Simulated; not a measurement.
# Ge4Nd4Co4, r2SCAN +U: a self-consistent calculation at fixed positions

Program: an electronic-structure code (development build), plane waves with its own PAW datasets. The cell matches entry 1528195 of the Crystallography Open Database, at 0.976 times its volume per atom.

## Input

Lengths are in Å, energies in eV and positions fractional. Keys for the starting density, mixing and convergence are left out.

```yaml
crystal:
  lattice:
    - [4.10713617, 0.0, 0.0]
    - [0.0, 4.10713617, 0.0]
    - [0.0, 0.0, 13.46227966]
  atoms:
    - { symbol: Ge, position: [0.0, 0.5, 0.405] }
    - { symbol: Ge, position: [0.0, 0.5, 0.905] }
    - { symbol: Ge, position: [0.5, 0.0, 0.095] }
    - { symbol: Ge, position: [0.5, 0.0, 0.595] }
    - { symbol: Nd, position: [0.0, 0.5, 0.155], spin: 3.0 }
    - { symbol: Nd, position: [0.0, 0.5, 0.655], spin: -3.0 }
    - { symbol: Nd, position: [0.5, 0.0, 0.345], spin: 3.0 }
    - { symbol: Nd, position: [0.5, 0.0, 0.845], spin: -3.0 }
    - { symbol: Co, position: [0.0, 0.0, 0.0], spin: 3.0 }
    - { symbol: Co, position: [0.0, 0.0, 0.5], spin: -3.0 }
    - { symbol: Co, position: [0.5, 0.5, 0.0], spin: 3.0 }
    - { symbol: Co, position: [0.5, 0.5, 0.5], spin: -3.0 }
kpoints:
  mp_grid: { grid: [5, 5, 2], shift: [0.5, 0.5, 0.0] }
magnetization:
  spin_polarized: true
scf:
  occupations: { method: fermi_dirac, width: 0.033 }
hamiltonian:
  pseudopotentials: { kind: paw }
  xc: r2scan
  hubbard:
    projectors: all-electron-ortho-atomic
    sites:
      - { species: Co, l: d, u_eff: 3.34 }
      - { species: Nd, l: f, u_eff: 2.63 }
basis:
  ecutwfc: 500
```

## Result

- Free energy: -67118.1894 eV per cell, -5593.1825 eV per atom (its zero depends on the PAW datasets)
- Energy extrapolated to zero smearing: -67118.1825 eV per cell
- Valence electrons: 180
- k-points at the start of the run: 26 (the crystal's symmetry wasn't imposed)
- Spin: collinear
- Total spin moment of the cell: about 0.0 μB

Electrons near each atom are the smooth valence density's integral over a sphere (radii in Å: Ge 1.40, Nd 1.40, Co 1.39). The spheres may overlap, only waves up to 11 Å⁻¹ are summed, and the values aren't ionic charges. The spin moments are the program's own, from other spheres that don't overlap.

| Atom | Electrons | Spin moment, μB |
|---|---|---|
| Ge 1 | 13.38 | -0.04 |
| Ge 2 | 13.38 | 0.03 |
| Ge 3 | 13.38 | -0.02 |
| Ge 4 | 13.38 | 0.02 |
| Nd 5 | 11.62 | 3.06 |
| Nd 6 | 11.62 | -3.06 |
| Nd 7 | 11.62 | 3.15 |
| Nd 8 | 11.62 | -3.15 |
| Co 9 | 16.84 | 1.81 |
| Co 10 | 16.84 | -1.82 |
| Co 11 | 16.84 | 1.82 |
| Co 12 | 16.84 | -1.81 |

Long-wave Fourier components of the smooth valence density, as its integral over the cell times exp(-iG·r), in electrons:

| h k l | d, Å | Re | Im |
|---|---|---|---|
| 0 0 2 | 6.731 | 65.4 | 0.00 |
| 0 1 1 | 3.928 | 0.00 | 0.08 |
| 0 1 -1 | 3.928 | 0.00 | -0.08 |
| 1 0 1 | 3.928 | 0.00 | 0.08 |
| 1 0 -1 | 3.928 | 0.00 | -0.08 |
| 0 1 2 | 3.506 | -0.01 | -10.4 |
| 0 1 -2 | 3.506 | -0.01 | 10.4 |
| 1 0 2 | 3.506 | 0.01 | 10.4 |
| 1 0 -2 | 3.506 | 0.01 | -10.4 |
| 0 0 4 | 3.366 | 0.57 | 0.02 |
| 0 1 3 | 3.030 | 0.00 | -0.08 |
| 0 1 -3 | 3.030 | 0.00 | 0.08 |
| 1 0 3 | 3.030 | 0.00 | -0.08 |
| 1 0 -3 | 3.030 | 0.00 | 0.08 |

This state isn't known to be the ground state. An open f shell has many self-consistent states, and a run often ends in a higher one.
